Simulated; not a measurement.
# Zn2Fe4O8, PBE +U: a self-consistent calculation at fixed positions

Program: an electronic-structure code (development build), plane waves with its own PAW datasets. The cell matches entry 1010130 of the Crystallography Open Database, at 0.963 times its volume per atom.

## Input

Lengths are in Å, energies in eV and positions fractional. Keys for the starting density, mixing and convergence are left out.

```yaml
crystal:
  lattice:
    - [0.0, 4.12211129, 4.12211129]
    - [4.12211129, 0.0, 4.12211129]
    - [4.12211129, 4.12211129, 0.0]
  atoms:
    - { symbol: Zn, position: [0.0, 0.0, 0.0], spin: 0.0 }
    - { symbol: Zn, position: [0.25, 0.25, 0.25], spin: 0.0 }
    - { symbol: Fe, position: [0.625, 0.625, 0.625], spin: 4.0 }
    - { symbol: Fe, position: [0.125, 0.625, 0.625], spin: 4.0 }
    - { symbol: Fe, position: [0.625, 0.625, 0.125], spin: -4.0 }
    - { symbol: Fe, position: [0.625, 0.125, 0.625], spin: -4.0 }
    - { symbol: O, position: [0.375, 0.375, 0.375], spin: 0.0 }
    - { symbol: O, position: [0.375, 0.875, 0.875], spin: 0.0 }
    - { symbol: O, position: [0.375, 0.375, 0.875], spin: 0.0 }
    - { symbol: O, position: [0.875, 0.375, 0.875], spin: 0.0 }
    - { symbol: O, position: [0.875, 0.375, 0.375], spin: 0.0 }
    - { symbol: O, position: [0.875, 0.875, 0.875], spin: 0.0 }
    - { symbol: O, position: [0.375, 0.875, 0.375], spin: 0.0 }
    - { symbol: O, position: [0.875, 0.875, 0.375], spin: 0.0 }
kpoints:
  mp_grid: { grid: [4, 4, 4], shift: [0.0, 0.0, 0.0] }
magnetization:
  spin_polarized: true
scf:
  occupations: { method: fermi_dirac }
hamiltonian:
  pseudopotentials: { kind: paw }
  xc: pbe
  hubbard: { projectors: atomic, sites: [{ species: Fe, l: d, u_eff: 2.95 }] }
basis:
  ecutwfc: 420
```

## Result

- Free energy: -29088.7913 eV per cell, -2077.7708 eV per atom (its zero depends on the PAW datasets)
- Energy extrapolated to zero smearing: -29088.7855 eV per cell
- Valence electrons: 136
- k-points at the start of the run: 18
- Spin: collinear
- Total spin moment of the cell: about 0.0 μB

Electrons near each atom are the smooth valence density's integral over a sphere (radii in Å: Zn 1.40, Fe 1.40, O 0.95). The spheres may overlap, only waves up to 11 Å⁻¹ are summed, and the values aren't ionic charges. The spin moments are the program's own, from other spheres that don't overlap.

| Atom | Electrons | Spin moment, μB |
|---|---|---|
| Zn 1 | 13.23 | 0.00 |
| Zn 2 | 13.23 | 0.00 |
| Fe 3 | 15.68 | 3.83 |
| Fe 4 | 15.68 | 3.83 |
| Fe 5 | 15.68 | -3.83 |
| Fe 6 | 15.68 | -3.83 |
| O 7 | 5.76 | -0.10 |
| O 8 | 5.76 | -0.10 |
| O 9 | 5.76 | 0.11 |
| O 10 | 5.76 | 0.11 |
| O 11 | 5.76 | -0.10 |
| O 12 | 5.76 | -0.10 |
| O 13 | 5.76 | 0.11 |
| O 14 | 5.76 | 0.11 |

Long-wave Fourier components of the smooth valence density, as its integral over the cell times exp(-iG·r), in electrons:

| h k l | d, Å | Re | Im |
|---|---|---|---|
| 0 0 1 | 4.760 | -8.97 | 8.97 |
| 0 1 0 | 4.760 | -8.97 | 8.97 |
| 1 0 0 | 4.760 | -8.97 | 8.97 |
| 1 1 1 | 4.760 | -8.97 | -8.97 |
| 0 1 -1 | 2.915 | 16.5 | 0.00 |
| 1 0 -1 | 2.915 | 16.5 | 0.00 |
| 1 1 2 | 2.915 | 16.5 | 0.00 |
| 1 2 1 | 2.915 | 16.5 | 0.00 |
| 1 -1 0 | 2.915 | 16.5 | 0.00 |
| 2 1 1 | 2.915 | 16.5 | 0.00 |
| 1 1 -1 | 2.486 | 21.6 | -21.6 |
| 1 2 0 | 2.486 | 21.6 | 21.6 |
| 2 1 0 | 2.486 | 21.6 | 21.6 |
| 2 2 1 | 2.486 | 21.6 | -21.6 |

This state isn't known to be the ground state.
